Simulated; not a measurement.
# O7SrTi2B2, a composed functional: a self-consistent calculation at fixed positions

Program: an electronic-structure code (development build), plane waves with its own PAW datasets. The cell is a known structure type with other elements put in, at an estimated volume. It was generated, and needn't be a real material.

## Input

Lengths are in Å, energies in eV and positions fractional. Keys for the starting density, mixing and convergence are left out.

```yaml
crystal:
  lattice:
    - [2.486683, 4.307055, 0.0]
    - [-2.486683, 4.307055, 0.0]
    - [0.0, -2.871366, 8.091645]
  atoms:
    - { symbol: O, position: [0.5, 0.4999, 0.4999] }
    - { symbol: O, position: [0.3205, 0.9572, 0.7927] }
    - { symbol: O, position: [0.515, 0.3205, 0.7927] }
    - { symbol: O, position: [0.9572, 0.515, 0.7927] }
    - { symbol: O, position: [0.485, 0.0428, 0.2073] }
    - { symbol: O, position: [0.0428, 0.6795, 0.2073] }
    - { symbol: O, position: [0.6795, 0.485, 0.2073] }
    - { symbol: Sr, position: [0.0, 0.0, 0.0] }
    - { symbol: Ti, position: [0.5704, 0.5703, 0.7111] }
    - { symbol: Ti, position: [0.4296, 0.4297, 0.2889] }
    - { symbol: B, position: [0.7353, 0.7352, 0.2058] }
    - { symbol: B, position: [0.2647, 0.2648, 0.7942] }
kpoints:
  mp_grid: { grid: [4, 4, 3], shift: [0.5, 0.5, 0.5] }
magnetization:
  spin_polarized: false
scf:
  occupations: { method: cold, width: 0.0164 }
  lower_state_search: "off"
hamiltonian:
  pseudopotentials: { kind: paw }
  xc: { exchange: { rpw86: 0.22, pbe: 0.78 }, correlation: lyp }
basis:
  ecutwfc: 420
```

## Result

- Free energy: -12873.3992 eV per cell, -1072.7833 eV per atom (its zero depends on the PAW datasets)
- Energy extrapolated to zero smearing: -12873.3993 eV per cell
- Valence electrons: 82
- k-points at the start of the run: 24
- Spin: not polarised

Electrons near each atom are the smooth valence density's integral over a sphere (radii in Å: O 0.95, Sr 1.40, Ti 1.40, B 1.15). The spheres may overlap, only waves up to 11 Å⁻¹ are summed, and the values aren't ionic charges.

| Atom | Electrons |
|---|---|
| O 1 | 5.92 |
| O 2 | 5.95 |
| O 3 | 5.95 |
| O 4 | 5.95 |
| O 5 | 5.95 |
| O 6 | 5.95 |
| O 7 | 5.95 |
| Sr 8 | 8.01 |
| Ti 9 | 13.43 |
| Ti 10 | 13.43 |
| B 11 | 4.94 |
| B 12 | 4.94 |

Long-wave Fourier components of the smooth valence density, as its integral over the cell times exp(-iG·r), in electrons:

| h k l | d, Å | Re | Im |
|---|---|---|---|
| 0 0 1 | 8.092 | 8.16 | 0.00 |
| 0 1 0 | 4.241 | -20.3 | -0.01 |
| 1 0 0 | 4.241 | -20.3 | 0.00 |
| 1 1 -1 | 4.241 | -20.3 | 0.00 |
| 0 1 -1 | 4.059 | 12.4 | 0.00 |
| 1 0 -1 | 4.059 | 12.4 | 0.00 |
| 1 1 0 | 4.059 | 12.4 | 0.00 |
| 0 0 2 | 4.046 | -33.7 | 0.01 |
| 0 1 1 | 3.512 | 13.9 | 0.01 |
| 1 0 1 | 3.512 | 13.9 | 0.00 |
| 1 1 -2 | 3.512 | 13.9 | 0.00 |
| 0 1 -2 | 3.222 | 9.36 | 0.00 |
| 1 0 -2 | 3.222 | 9.35 | 0.00 |
| 1 1 1 | 3.222 | 9.35 | -0.01 |

This state isn't known to be the ground state.
